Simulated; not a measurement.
# Pr4P4, PBE: a self-consistent calculation at fixed positions

Program: an electronic-structure code (development build), plane waves with its own PAW datasets. The cell is strained, with displaced atoms. It was generated, and needn't be a real material.

## Input

Lengths are in Å, energies in eV and positions fractional. Keys for the starting density, mixing and convergence are left out.

```yaml
crystal:
  lattice:
    - [-2.994423, 5.867449, 3.12724]
    - [3.020024, -2.842073, 6.096778]
    - [2.995079, 2.910668, 0.04677]
  atoms:
    - { symbol: Pr, position: [0.017169, 0.991218, 0.988886] }
    - { symbol: Pr, position: [0.976579, 0.501773, 0.500862] }
    - { symbol: Pr, position: [0.489604, 0.737286, 0.74391] }
    - { symbol: Pr, position: [0.511995, 0.273104, 0.25245] }
    - { symbol: P, position: [0.236834, 0.383119, 0.809001] }
    - { symbol: P, position: [0.232374, 0.874748, 0.375494] }
    - { symbol: P, position: [0.748492, 0.11296, 0.562737] }
    - { symbol: P, position: [0.761379, 0.637436, 0.088693] }
kpoints:
  mp_grid: { grid: [3, 3, 5], shift: [0.0, 0.0, 0.5] }
magnetization:
  spin_polarized: false
scf:
  occupations: { method: fermi_dirac }
  lower_state_search: "off"
hamiltonian:
  pseudopotentials: { kind: paw }
  xc: pbe
basis:
  ecutwfc: 420
```

## Result

- Free energy: -30770.1757 eV per cell, -3846.2720 eV per atom (its zero depends on the PAW datasets)
- Energy extrapolated to zero smearing: -30769.2565 eV per cell
- Valence electrons: 72
- k-points at the start of the run: 23
- Spin: not polarised

Electrons near each atom are the smooth valence density's integral over a sphere (radii in Å: Pr 1.40, P 1.39). The spheres may overlap, only waves up to 11 Å⁻¹ are summed, and the values aren't ionic charges.

| Atom | Electrons |
|---|---|
| Pr 1 | 10.39 |
| Pr 2 | 10.39 |
| Pr 3 | 10.34 |
| Pr 4 | 10.35 |
| P 5 | 4.49 |
| P 6 | 4.53 |
| P 7 | 4.45 |
| P 8 | 4.57 |

Long-wave Fourier components of the smooth valence density, as its integral over the cell times exp(-iG·r), in electrons:

| h k l | d, Å | Re | Im |
|---|---|---|---|
| 0 1 0 | 7.298 | -2.17 | 1.45 |
| 1 0 0 | 6.952 | 0.99 | 0.56 |
| 1 -1 0 | 5.422 | 0.93 | -2.84 |
| 1 1 0 | 4.718 | 2.95 | -0.97 |
| 0 0 1 | 4.010 | -1.75 | 0.84 |
| 1 0 1 | 3.985 | 2.78 | -0.72 |
| 0 2 0 | 3.649 | 0.62 | 1.58 |
| 0 1 1 | 3.625 | -0.56 | 0.92 |
| 1 -1 1 | 3.511 | -0.29 | -0.31 |
| 1 1 1 | 3.485 | 17.3 | -2.06 |
| 2 0 0 | 3.476 | 16.6 | -0.29 |
| 1 -2 0 | 3.432 | 16.6 | -0.10 |
| 0 1 -1 | 3.414 | 17.3 | 1.86 |
| 2 -1 0 | 3.321 | 0.45 | -3.67 |

This state isn't known to be the ground state.
